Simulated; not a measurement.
# SeTl2Cl6, r2SCAN: a self-consistent calculation at fixed positions

Program: an electronic-structure code (development build), plane waves with its own PAW datasets. The cell is a known structure type with other elements put in, at an estimated volume. It was generated, and needn't be a real material.

## Input

Lengths are in Å, energies in eV and positions fractional. Keys for the starting density, mixing and convergence are left out.

```yaml
crystal:
  lattice:
    - [0.0, 5.015896, 5.015896]
    - [5.015896, 0.0, 5.015896]
    - [5.015896, 5.015896, 0.0]
  atoms:
    - { symbol: Se, position: [0.0, 0.0, 0.0] }
    - { symbol: Tl, position: [0.25, 0.25, 0.25] }
    - { symbol: Tl, position: [0.75, 0.75, 0.75] }
    - { symbol: Cl, position: [0.755, 0.245, 0.245] }
    - { symbol: Cl, position: [0.245, 0.755, 0.245] }
    - { symbol: Cl, position: [0.245, 0.755, 0.755] }
    - { symbol: Cl, position: [0.755, 0.245, 0.755] }
    - { symbol: Cl, position: [0.245, 0.245, 0.755] }
    - { symbol: Cl, position: [0.755, 0.755, 0.245] }
kpoints:
  mp_grid: { grid: [3, 3, 3], shift: [0.0, 0.0, 0.0] }
magnetization:
  spin_polarized: false
scf:
  occupations: { method: fermi_dirac }
  lower_state_search: "off"
hamiltonian:
  pseudopotentials: { kind: paw }
  xc: r2scan
basis:
  ecutwfc: 500
```

## Result

- Free energy: -34903.7418 eV per cell, -3878.1935 eV per atom (its zero depends on the PAW datasets)
- Energy extrapolated to zero smearing: -34903.7418 eV per cell
- Valence electrons: 84
- k-points at the start of the run: 4
- Spin: not polarised

Electrons near each atom are the smooth valence density's integral over a sphere (radii in Å: Se 1.40, Tl 1.40, Cl 1.28). The spheres may overlap, only waves up to 11 Å⁻¹ are summed, and the values aren't ionic charges.

| Atom | Electrons |
|---|---|
| Se 1 | 14.71 |
| Tl 2 | 11.07 |
| Tl 3 | 11.07 |
| Cl 4 | 6.15 |
| Cl 5 | 6.15 |
| Cl 6 | 6.15 |
| Cl 7 | 6.15 |
| Cl 8 | 6.15 |
| Cl 9 | 6.15 |

Long-wave Fourier components of the smooth valence density, as its integral over the cell times exp(-iG·r), in electrons:

| h k l | d, Å | Re | Im |
|---|---|---|---|
| 0 0 1 | 5.792 | 15.0 | 0.00 |
| 0 1 0 | 5.792 | 15.0 | 0.00 |
| 1 0 0 | 5.792 | 15.0 | 0.00 |
| 1 1 1 | 5.792 | 15.0 | 0.00 |
| 0 1 1 | 5.016 | 4.38 | 0.00 |
| 1 0 1 | 5.016 | 4.38 | 0.00 |
| 1 1 0 | 5.016 | 4.38 | 0.00 |
| 0 1 -1 | 3.547 | 19.1 | 0.00 |
| 1 0 -1 | 3.547 | 19.1 | 0.00 |
| 1 1 2 | 3.547 | 19.1 | 0.00 |
| 1 2 1 | 3.547 | 19.1 | 0.00 |
| 1 -1 0 | 3.547 | 19.1 | 0.00 |
| 2 1 1 | 3.547 | 19.1 | 0.00 |
| 0 1 2 | 3.025 | 10.4 | 0.00 |

This state isn't known to be the ground state.
